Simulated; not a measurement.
# Sn2Ni2Co2, r2SCAN: a self-consistent calculation at fixed positions

Program: an electronic-structure code (development build), plane waves with its own PAW datasets. The cell matches entry 1524150 of the Crystallography Open Database, at 1.031 times its volume per atom.

## Input

Lengths are in Å, energies in eV and positions fractional. Keys for the starting density, mixing and convergence are left out.

```yaml
crystal:
  lattice:
    - [2.080972, 3.604344, 0.0]
    - [-2.080972, 3.604344, 0.0]
    - [0.0, 0.0, 5.261019]
  atoms:
    - { symbol: Sn, position: [0.3333, 0.3334, 0.25] }
    - { symbol: Sn, position: [0.6666, 0.6667, 0.75] }
    - { symbol: Ni, position: [0.3333, 0.3334, 0.75] }
    - { symbol: Ni, position: [0.6666, 0.6667, 0.25] }
    - { symbol: Co, position: [0.0, 0.0, 0.0] }
    - { symbol: Co, position: [0.0, 0.0, 0.5] }
kpoints:
  mp_grid: { grid: [5, 5, 4], shift: [0.0, 0.0, 0.0] }
magnetization:
  spin_polarized: false
scf:
  occupations: { method: fermi_dirac }
  lower_state_search: "off"
hamiltonian:
  pseudopotentials: { kind: paw }
  xc: r2scan
basis:
  ecutwfc: 500
```

## Result

- Free energy: -34030.1577 eV per cell, -5671.6929 eV per atom (its zero depends on the PAW datasets)
- Energy extrapolated to zero smearing: -34030.0764 eV per cell
- Valence electrons: 98
- k-points at the start of the run: 27
- Spin: not polarised

Electrons near each atom are the smooth valence density's integral over a sphere (radii in Å: Sn 1.40, Ni 1.38, Co 1.39). The spheres may overlap, only waves up to 11 Å⁻¹ are summed, and the values aren't ionic charges.

| Atom | Electrons |
|---|---|
| Sn 1 | 12.68 |
| Sn 2 | 12.68 |
| Ni 3 | 18.14 |
| Ni 4 | 18.14 |
| Co 5 | 16.80 |
| Co 6 | 16.80 |

Long-wave Fourier components of the smooth valence density, as its integral over the cell times exp(-iG·r), in electrons:

| h k l | d, Å | Re | Im |
|---|---|---|---|
| 0 1 0 | 3.604 | 3.33 | 0.01 |
| 1 0 0 | 3.604 | 3.33 | -0.01 |
| 1 1 0 | 3.604 | 3.34 | 0.00 |
| 0 1 1 | 2.974 | 9.58 | 0.00 |
| 0 1 -1 | 2.974 | -9.58 | 0.00 |
| 1 0 1 | 2.974 | 9.58 | 0.00 |
| 1 0 -1 | 2.974 | -9.58 | 0.00 |
| 1 1 1 | 2.974 | -9.58 | 0.00 |
| 1 1 -1 | 2.974 | 9.58 | 0.00 |
| 0 0 2 | 2.631 | -16.5 | 0.00 |
| 0 1 2 | 2.125 | 36.8 | -0.01 |
| 0 1 -2 | 2.125 | 36.8 | -0.01 |
| 1 0 2 | 2.125 | 36.8 | 0.01 |
| 1 0 -2 | 2.125 | 36.8 | 0.01 |

This state isn't known to be the ground state.
